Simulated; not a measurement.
# Cr2Pb4O10, PBE: a self-consistent calculation at fixed positions

Program: an electronic-structure code (development build), plane waves with its own PAW datasets. The cell matches entry 1530438 of the Crystallography Open Database, at 1.048 times its volume per atom.

## Input

Lengths are in Å, energies in eV and positions fractional. Keys for the starting density, mixing and convergence are left out.

```yaml
crystal:
  lattice:
    - [7.11933128, 2.88622911, 0.0]
    - [7.11933128, -2.88622911, 0.0]
    - [3.09265823, 0.0, -6.56330429]
  atoms:
    - { symbol: Cr, position: [0.1715, 0.1715, 0.347] }
    - { symbol: Cr, position: [0.8285, 0.8285, 0.653] }
    - { symbol: Pb, position: [0.5235, 0.5235, 0.734] }
    - { symbol: Pb, position: [0.4765, 0.4765, 0.266] }
    - { symbol: O, position: [0.4026, 0.9278, 0.2191] }
    - { symbol: O, position: [0.0722, 0.5974, 0.7809] }
    - { symbol: O, position: [0.5974, 0.0722, 0.7809] }
    - { symbol: O, position: [0.9278, 0.4026, 0.2191] }
    - { symbol: O, position: [0.2838, 0.2838, 0.3703] }
    - { symbol: O, position: [0.7162, 0.7162, 0.6297] }
    - { symbol: O, position: [0.25, 0.75, 0.0] }
    - { symbol: O, position: [0.75, 0.25, 0.0] }
    - { symbol: Pb, position: [0.1435, 0.1435, 0.8925] }
    - { symbol: Pb, position: [0.8565, 0.8565, 0.1075] }
    - { symbol: O, position: [0.0718, 0.0718, 0.5793] }
    - { symbol: O, position: [0.9282, 0.9282, 0.4207] }
kpoints:
  mp_grid: { grid: [4, 4, 3], shift: [0.5, 0.5, 0.0] }
magnetization:
  spin_polarized: true
scf:
  occupations: { method: fermi_dirac }
hamiltonian:
  pseudopotentials: { kind: paw }
  xc: pbe
basis:
  ecutwfc: 420
```

## Result

- Free energy: -60055.4794 eV per cell, -3753.4675 eV per atom (its zero depends on the PAW datasets)
- Energy extrapolated to zero smearing: -60055.4793 eV per cell
- Valence electrons: 144
- k-points at the start of the run: 16
- Spin: collinear, with every site's spin moment under 0.01 μB

Electrons near each atom are the smooth valence density's integral over a sphere (radii in Å: Cr 1.40, Pb 1.40, O 0.95). The spheres may overlap, only waves up to 11 Å⁻¹ are summed, and the values aren't ionic charges.

| Atom | Electrons |
|---|---|
| Cr 1 | 16.36 |
| Cr 2 | 16.36 |
| Pb 3 | 11.83 |
| Pb 4 | 11.83 |
| O 5 | 5.62 |
| O 6 | 5.62 |
| O 7 | 5.62 |
| O 8 | 5.62 |
| O 9 | 5.65 |
| O 10 | 5.65 |
| O 11 | 5.63 |
| O 12 | 5.63 |
| Pb 13 | 11.78 |
| Pb 14 | 11.78 |
| O 15 | 5.62 |
| O 16 | 5.62 |

Long-wave Fourier components of the smooth valence density, as its integral over the cell times exp(-iG·r), in electrons:

| h k l | d, Å | Re | Im |
|---|---|---|---|
| 0 0 1 | 6.563 | -0.26 | 0.00 |
| 1 1 0 | 6.440 | 0.47 | 0.00 |
| 1 1 1 | 6.068 | 3.61 | 0.00 |
| 0 1 0 | 5.268 | 11.6 | 0.00 |
| 1 0 0 | 5.268 | 11.6 | 0.00 |
| 0 1 1 | 4.510 | -16.9 | 0.00 |
| 1 0 1 | 4.510 | -16.9 | 0.00 |
| 1 1 -1 | 3.849 | 19.1 | 0.00 |
| 0 1 -1 | 3.798 | 13.8 | 0.00 |
| 1 0 -1 | 3.798 | 13.8 | 0.00 |
| 1 1 2 | 3.612 | 23.8 | 0.00 |
| 1 2 1 | 3.599 | 3.63 | 0.00 |
| 2 1 1 | 3.599 | 3.63 | 0.00 |
| 2 2 1 | 3.551 | 31.9 | 0.00 |

This state isn't known to be the ground state.
